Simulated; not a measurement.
# Pd6Pb4Sb2, PBE: a self-consistent calculation at fixed positions

Program: an electronic-structure code (development build), plane waves with its own PAW datasets. The cell is a known structure type with other elements put in, then strained and with its atoms displaced. It was generated, and needn't be a real material.

## Input

Lengths are in Å, energies in eV and positions fractional. Keys for the starting density, mixing and convergence are left out.

```yaml
crystal:
  lattice:
    - [6.011983, 3.387342, 0.020354]
    - [5.988276, -3.346372, -0.027354]
    - [0.003429, -0.040386, -5.976786]
  atoms:
    - { symbol: Pd, position: [0.960848, 0.046139, 0.983853] }
    - { symbol: Pd, position: [0.043973, 0.94756, 0.471744] }
    - { symbol: Pb, position: [0.639553, 0.01303, 0.693078] }
    - { symbol: Pb, position: [0.334998, 0.017679, 0.21285] }
    - { symbol: Pb, position: [0.019012, 0.34274, 0.69184] }
    - { symbol: Pb, position: [0.977058, 0.642579, 0.212206] }
    - { symbol: Sb, position: [0.295212, 0.710762, 0.763352] }
    - { symbol: Sb, position: [0.694038, 0.286472, 0.286621] }
    - { symbol: Pd, position: [0.423116, 0.328447, 0.007981] }
    - { symbol: Pd, position: [0.574813, 0.683298, 0.508537] }
    - { symbol: Pd, position: [0.683804, 0.542082, 0.994152] }
    - { symbol: Pd, position: [0.327271, 0.426287, 0.505634] }
kpoints:
  mp_grid: { grid: [3, 3, 3], shift: [0.5, 0.0, 0.5] }
magnetization:
  spin_polarized: false
scf:
  occupations: { method: fermi_dirac }
  lower_state_search: "off"
hamiltonian:
  pseudopotentials: { kind: paw }
  xc: pbe
basis:
  ecutwfc: 420
```

## Result

- Free energy: -102433.5160 eV per cell, -8536.1263 eV per atom (its zero depends on the PAW datasets)
- Energy extrapolated to zero smearing: -102433.4544 eV per cell
- Valence electrons: 194
- k-points at the start of the run: 14
- Spin: not polarised

Electrons near each atom are the smooth valence density's integral over a sphere (radii in Å: Pd 1.40, Pb 1.40, Sb 1.40). The spheres may overlap, only waves up to 11 Å⁻¹ are summed, and the values aren't ionic charges.

| Atom | Electrons |
|---|---|
| Pd 1 | 17.45 |
| Pd 2 | 17.58 |
| Pb 3 | 12.11 |
| Pb 4 | 12.09 |
| Pb 5 | 12.09 |
| Pb 6 | 12.06 |
| Sb 7 | 13.60 |
| Sb 8 | 13.58 |
| Pd 9 | 17.52 |
| Pd 10 | 17.52 |
| Pd 11 | 17.48 |
| Pd 12 | 17.62 |

Long-wave Fourier components of the smooth valence density, as its integral over the cell times exp(-iG·r), in electrons:

| h k l | d, Å | Re | Im |
|---|---|---|---|
| 1 1 0 | 6.000 | 29.9 | 0.71 |
| 0 0 1 | 5.976 | -4.44 | -0.55 |
| 1 0 0 | 5.889 | -9.72 | -1.20 |
| 0 1 0 | 5.855 | -9.87 | -4.72 |
| 1 1 1 | 4.237 | 4.27 | -1.17 |
| 1 1 -1 | 4.232 | 0.70 | -2.78 |
| 1 0 -1 | 4.219 | -4.41 | 15.1 |
| 0 1 1 | 4.209 | -8.38 | -17.6 |
| 1 0 1 | 4.171 | 7.77 | 10.5 |
| 0 1 -1 | 4.156 | 4.40 | -14.3 |
| 2 1 0 | 3.450 | 33.2 | -1.79 |
| 1 2 0 | 3.429 | 37.9 | 0.84 |
| 1 -1 0 | 3.367 | 26.2 | -4.13 |
| 2 2 0 | 3.000 | -10.7 | 0.20 |

This state isn't known to be the ground state.
